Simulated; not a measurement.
# Co3BiB2, r2SCAN +U: a self-consistent calculation at fixed positions

Program: an electronic-structure code (development build), plane waves with its own PAW datasets. The cell is a known structure type with other elements put in, then strained and with its atoms displaced. It was generated, and needn't be a real material.

## Input

Lengths are in Å, energies in eV and positions fractional. Keys for the starting density, mixing and convergence are left out.

```yaml
crystal:
  lattice:
    - [5.179945, 0.00952, -0.020783]
    - [-2.581728, 4.559584, 0.010028]
    - [-0.012181, -0.000246, 3.034642]
  atoms:
    - { symbol: Co, position: [0.484065, 0.978975, 0.517017] }
    - { symbol: Co, position: [0.490746, 0.499195, 0.454705] }
    - { symbol: Co, position: [0.984875, 0.50729, 0.51971] }
    - { symbol: Bi, position: [0.023011, 0.987289, 0.993765] }
    - { symbol: B, position: [0.309918, 0.649655, 0.009861] }
    - { symbol: B, position: [0.673068, 0.328891, 0.989207] }
kpoints:
  mp_grid: { grid: [4, 4, 6], shift: [0.0, 0.5, 0.0] }
magnetization:
  spin_polarized: false
scf:
  occupations: { method: fermi_dirac }
  lower_state_search: "off"
hamiltonian:
  pseudopotentials: { kind: paw }
  xc: r2scan
  hubbard: { projectors: atomic, sites: [{ species: Co, l: d, u_eff: 4.26 }] }
basis:
  ecutwfc: 500
```

## Result

- Free energy: -28108.5591 eV per cell, -4684.7599 eV per atom (its zero depends on the PAW datasets)
- Energy extrapolated to zero smearing: -28108.5155 eV per cell
- Valence electrons: 72
- k-points at the start of the run: 48
- Spin: not polarised

Electrons near each atom are the smooth valence density's integral over a sphere (radii in Å: Co 1.39, Bi 1.40, B 1.15). The spheres may overlap, only waves up to 11 Å⁻¹ are summed, and the values aren't ionic charges.

| Atom | Electrons |
|---|---|
| Co 1 | 17.09 |
| Co 2 | 17.12 |
| Co 3 | 17.28 |
| Bi 4 | 12.79 |
| B 5 | 2.85 |
| B 6 | 2.77 |

Eigenvalues of the Hubbard occupation matrices (for one spin):

- Co 1 3d: 0.74 0.78 0.85 0.93 0.94
- Co 2 3d: 0.74 0.77 0.85 0.93 0.94
- Co 3 3d: 0.75 0.79 0.85 0.93 0.93

Long-wave Fourier components of the smooth valence density, as its integral over the cell times exp(-iG·r), in electrons:

| h k l | d, Å | Re | Im |
|---|---|---|---|
| 0 1 0 | 4.564 | -6.27 | 3.30 |
| 1 0 0 | 4.512 | -5.72 | -2.60 |
| 1 -1 0 | 4.498 | -6.32 | -3.19 |
| 0 0 1 | 3.035 | -27.0 | -0.33 |
| 1 1 0 | 2.628 | -2.75 | -2.77 |
| 1 -2 0 | 2.619 | -3.37 | 1.36 |
| 2 -1 0 | 2.590 | -3.19 | -5.55 |
| 0 1 -1 | 2.527 | 16.6 | -4.84 |
| 0 1 1 | 2.527 | 16.3 | 1.76 |
| 1 0 -1 | 2.526 | 16.8 | -3.93 |
| 1 -1 -1 | 2.524 | 16.3 | 4.96 |
| 1 0 1 | 2.510 | 16.1 | 3.43 |
| 1 -1 1 | 2.508 | 17.3 | -6.35 |
| 0 2 0 | 2.282 | 36.5 | 2.73 |

This state isn't known to be the ground state.
